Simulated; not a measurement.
# CdPtC6N6, PBE: a self-consistent calculation at fixed positions

Program: an electronic-structure code (development build), plane waves with its own PAW datasets. The cell is strained, with displaced atoms. It was generated, and needn't be a real material.

## Input

Lengths are in Å, energies in eV and positions fractional. Keys for the starting density, mixing and convergence are left out.

```yaml
crystal:
  lattice:
    - [0.17775348, 5.56622249, 5.56782853]
    - [5.52216199, 0.01616213, 5.72941987]
    - [5.44755147, 5.65320332, 0.09077265]
  atoms:
    - { symbol: Cd, position: [0.49510747, 0.50347918, 0.50475026] }
    - { symbol: Pt, position: [0.00037649, 0.00057919, 0.00108954] }
    - { symbol: C, position: [0.18313625, 0.18787621, 0.8182381] }
    - { symbol: C, position: [0.81932801, 0.80937897, 0.18805481] }
    - { symbol: C, position: [0.81250033, 0.17999439, 0.18858905] }
    - { symbol: C, position: [0.1840341, 0.81366671, 0.81727458] }
    - { symbol: C, position: [0.18586887, 0.81043961, 0.1872403] }
    - { symbol: C, position: [0.81517261, 0.18442036, 0.81665216] }
    - { symbol: "N", position: [0.2923931, 0.28202917, 0.71824009] }
    - { symbol: "N", position: [0.71373738, 0.70923824, 0.2822323] }
    - { symbol: "N", position: [0.7088896, 0.28814186, 0.28784833] }
    - { symbol: "N", position: [0.28682631, 0.71328979, 0.71179873] }
    - { symbol: "N", position: [0.28758992, 0.71490022, 0.28495895] }
    - { symbol: "N", position: [0.71476842, 0.28652949, 0.71007897] }
kpoints:
  mp_grid: { grid: [3, 3, 3], shift: [0.5, 0.0, 0.0] }
magnetization:
  spin_polarized: false
scf:
  occupations: { method: cold, width: 0.2513 }
  lower_state_search: "off"
hamiltonian:
  pseudopotentials: { kind: paw }
  xc: pbe
basis:
  ecutwfc: 420
```

## Result

- Free energy: -24581.8305 eV per cell, -1755.8450 eV per atom (its zero depends on the PAW datasets)
- Energy extrapolated to zero smearing: -24581.8305 eV per cell
- Valence electrons: 92
- k-points at the start of the run: 14
- Spin: not polarised

Electrons near each atom are the smooth valence density's integral over a sphere (radii in Å: Cd 1.40, Pt 1.40, C 1.06, N 1.02). The spheres may overlap, only waves up to 11 Å⁻¹ are summed, and the values aren't ionic charges.

| Atom | Electrons |
|---|---|
| Cd 1 | 18.60 |
| Pt 2 | 17.62 |
| C 3 | 4.70 |
| C 4 | 4.62 |
| C 5 | 4.87 |
| C 6 | 4.89 |
| C 7 | 4.79 |
| C 8 | 4.62 |
| N 9 | 5.34 |
| N 10 | 5.30 |
| N 11 | 5.41 |
| N 12 | 5.45 |
| N 13 | 5.40 |
| N 14 | 5.29 |

Long-wave Fourier components of the smooth valence density, as its integral over the cell times exp(-iG·r), in electrons:

| h k l | d, Å | Re | Im |
|---|---|---|---|
| 1 1 1 | 6.498 | -0.63 | 0.09 |
| 0 1 0 | 6.470 | -0.39 | 0.40 |
| 0 0 1 | 6.352 | -0.15 | 0.24 |
| 1 0 0 | 6.221 | -0.49 | -0.55 |
| 1 0 1 | 5.601 | 51.2 | -0.41 |
| 1 1 0 | 5.598 | 51.3 | 0.25 |
| 0 1 1 | 5.391 | 50.7 | -0.73 |
| 0 1 -1 | 3.986 | 20.0 | 0.05 |
| 1 2 1 | 3.976 | 20.4 | -1.16 |
| 2 1 1 | 3.933 | 20.5 | 0.49 |
| 1 1 2 | 3.922 | 20.2 | -1.37 |
| 1 -1 0 | 3.847 | 19.9 | 0.36 |
| 1 0 -1 | 3.797 | 19.8 | 0.74 |
| 1 2 0 | 3.415 | -1.68 | 0.41 |

This state isn't known to be the ground state.
